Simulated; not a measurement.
# Ho4Pb2Ni4, a composed functional: a self-consistent calculation at fixed positions

Program: an electronic-structure code (development build), plane waves with its own PAW datasets. The cell is a known structure type with other elements put in, then strained and with its atoms displaced. It was generated, and needn't be a real material.

## Input

Lengths are in Å, energies in eV and positions fractional. Keys for the starting density, mixing and convergence are left out.

```yaml
crystal:
  lattice:
    - [8.010806, -0.342517, -0.10017]
    - [-0.342517, 7.668313, -0.079261]
    - [-0.047058, -0.037235, 3.536439]
  atoms:
    - { symbol: Ho, position: [0.184095, 0.666512, 0.52548] }
    - { symbol: Ho, position: [0.321584, 0.182237, 0.503104] }
    - { symbol: Ho, position: [0.828692, 0.32428, 0.504402] }
    - { symbol: Ho, position: [0.675403, 0.83486, 0.519437] }
    - { symbol: Pb, position: [0.994405, 0.005844, 0.043962] }
    - { symbol: Pb, position: [0.500725, 0.500953, 0.975625] }
    - { symbol: Ni, position: [0.381456, 0.888209, 0.982192] }
    - { symbol: Ni, position: [0.119139, 0.372446, 0.017048] }
    - { symbol: Ni, position: [0.614347, 0.128965, 0.989362] }
    - { symbol: Ni, position: [0.878121, 0.627365, 0.986431] }
kpoints:
  mp_grid: { grid: [3, 3, 5], shift: [0.0, 0.0, 0.5] }
magnetization:
  spin_polarized: false
scf:
  occupations: { method: fermi_dirac }
  lower_state_search: "off"
hamiltonian:
  pseudopotentials: { kind: paw }
  xc:
    exchange: { pbe: { weight: 1.0, kappa: 0.887, mu: 0.1368 } }
    correlation: lda
basis:
  ecutwfc: 420
```

## Result

- Free energy: -92227.0656 eV per cell, -9222.7066 eV per atom (its zero depends on the PAW datasets)
- Energy extrapolated to zero smearing: -92225.6573 eV per cell
- Valence electrons: 184
- k-points at the start of the run: 23
- Spin: not polarised

Electrons near each atom are the smooth valence density's integral over a sphere (radii in Å: Ho 1.40, Pb 1.40, Ni 1.38). The spheres may overlap, only waves up to 11 Å⁻¹ are summed, and the values aren't ionic charges.

| Atom | Electrons |
|---|---|
| Ho 1 | 18.98 |
| Ho 2 | 18.99 |
| Ho 3 | 18.99 |
| Ho 4 | 18.98 |
| Pb 5 | 12.14 |
| Pb 6 | 12.15 |
| Ni 7 | 17.51 |
| Ni 8 | 17.50 |
| Ni 9 | 17.53 |
| Ni 10 | 17.42 |

Long-wave Fourier components of the smooth valence density, as the integral over the cell of the density times exp(-iG·r), in electrons:

| h k l | d, Å | Re | Im |
|---|---|---|---|
| 1 0 0 | 7.985 | -0.79 | -0.47 |
| 0 1 0 | 7.645 | 0.46 | -3.24 |
| 1 -1 0 | 5.781 | -25.3 | 2.50 |
| 1 1 0 | 5.295 | -27.9 | 1.01 |
| 2 0 0 | 3.993 | -14.8 | 1.93 |
| 0 2 0 | 3.823 | -15.5 | -0.04 |
| 2 -1 0 | 3.674 | 0.27 | 2.29 |
| 1 -2 0 | 3.572 | 3.36 | 0.17 |
| 0 0 1 | 3.535 | 15.8 | 6.22 |
| 2 1 0 | 3.418 | 2.15 | -1.42 |
| 1 2 0 | 3.336 | -5.83 | -0.83 |
| 1 0 -1 | 3.265 | 0.38 | 6.25 |
| 0 1 -1 | 3.236 | 6.27 | 1.67 |
| 1 0 1 | 3.200 | -1.44 | -4.53 |

This state isn't known to be the ground state. Spin polarisation was switched off, and a magnetic state may lie much lower.
